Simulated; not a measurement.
# Br2Cl6Rb2Sb2, RPBE: a self-consistent calculation at fixed positions

Program: an electronic-structure code (development build), plane waves with its own PAW datasets. The cell is disordered. It was generated, and needn't be a real material.

## Input

Lengths are in Å, energies in eV and positions fractional. Keys for the starting density, mixing and convergence are left out.

```yaml
crystal:
  lattice:
    - [7.451023, -0.558716, 0.069095]
    - [1.038435, 8.656447, 0.099943]
    - [-0.229623, -1.310941, 5.756754]
  atoms:
    - { symbol: Br, position: [0.544688, 0.645432, 0.756666] }
    - { symbol: Br, position: [0.473541, 0.300685, 0.668131] }
    - { symbol: Cl, position: [0.164968, 0.76121, 0.594863] }
    - { symbol: Cl, position: [0.730069, 0.234406, 0.314659] }
    - { symbol: Rb, position: [0.36951, 0.032409, 0.034817] }
    - { symbol: Rb, position: [0.878091, 0.835407, 0.156267] }
    - { symbol: Sb, position: [0.808824, 0.101216, 0.736952] }
    - { symbol: Sb, position: [0.012249, 0.460131, 0.335792] }
    - { symbol: Cl, position: [0.12193, 0.295672, 0.817265] }
    - { symbol: Cl, position: [0.822844, 0.442829, 0.780067] }
    - { symbol: Cl, position: [0.489306, 0.850598, 0.473861] }
    - { symbol: Cl, position: [0.22516, 0.585628, 0.926859] }
kpoints:
  mp_grid: { grid: [3, 2, 3], shift: [0.5, 0.5, 0.0] }
magnetization:
  spin_polarized: false
scf:
  occupations: { method: fermi_dirac }
  lower_state_search: "off"
hamiltonian:
  pseudopotentials: { kind: paw }
  xc: rpbe
basis:
  ecutwfc: 420
```

## Result

- Free energy: -31614.8023 eV per cell, -2634.5669 eV per atom (its zero depends on the PAW datasets)
- Energy extrapolated to zero smearing: -31614.6390 eV per cell
- Valence electrons: 104
- k-points at the start of the run: 9
- Spin: not polarised

Electrons near each atom are the smooth valence density's integral over a sphere (radii in Å: Br 1.40, Cl 1.28, Rb 1.40, Sb 1.40). The spheres may overlap, only waves up to 11 Å⁻¹ are summed, and the values aren't ionic charges.

| Atom | Electrons |
|---|---|
| Br 1 | 5.94 |
| Br 2 | 5.99 |
| Cl 3 | 6.14 |
| Cl 4 | 6.13 |
| Rb 5 | 7.45 |
| Rb 6 | 7.46 |
| Sb 7 | 12.72 |
| Sb 8 | 12.65 |
| Cl 9 | 6.13 |
| Cl 10 | 6.13 |
| Cl 11 | 6.15 |
| Cl 12 | 6.15 |

Long-wave Fourier components of the smooth valence density, as its integral over the cell times exp(-iG·r), in electrons:

| h k l | d, Å | Re | Im |
|---|---|---|---|
| 0 1 0 | 8.510 | -4.86 | -7.11 |
| 1 0 0 | 7.465 | 10.9 | 7.22 |
| 0 0 1 | 5.772 | -3.63 | 15.3 |
| 1 1 0 | 5.735 | -1.79 | 3.42 |
| 1 -1 0 | 5.496 | -24.4 | 13.2 |
| 0 1 -1 | 5.335 | -3.20 | -1.76 |
| 1 0 -1 | 4.574 | 1.37 | 2.83 |
| 1 0 1 | 4.558 | -0.88 | -13.1 |
| 1 1 -1 | 4.404 | -4.96 | -15.9 |
| 0 1 1 | 4.364 | 10.3 | 1.56 |
| 1 -1 1 | 4.279 | 1.53 | 4.43 |
| 0 2 0 | 4.255 | 1.10 | 1.82 |
| 0 2 -1 | 3.838 | -7.64 | -4.35 |
| 1 1 1 | 3.799 | -2.87 | 18.7 |

This state isn't known to be the ground state.
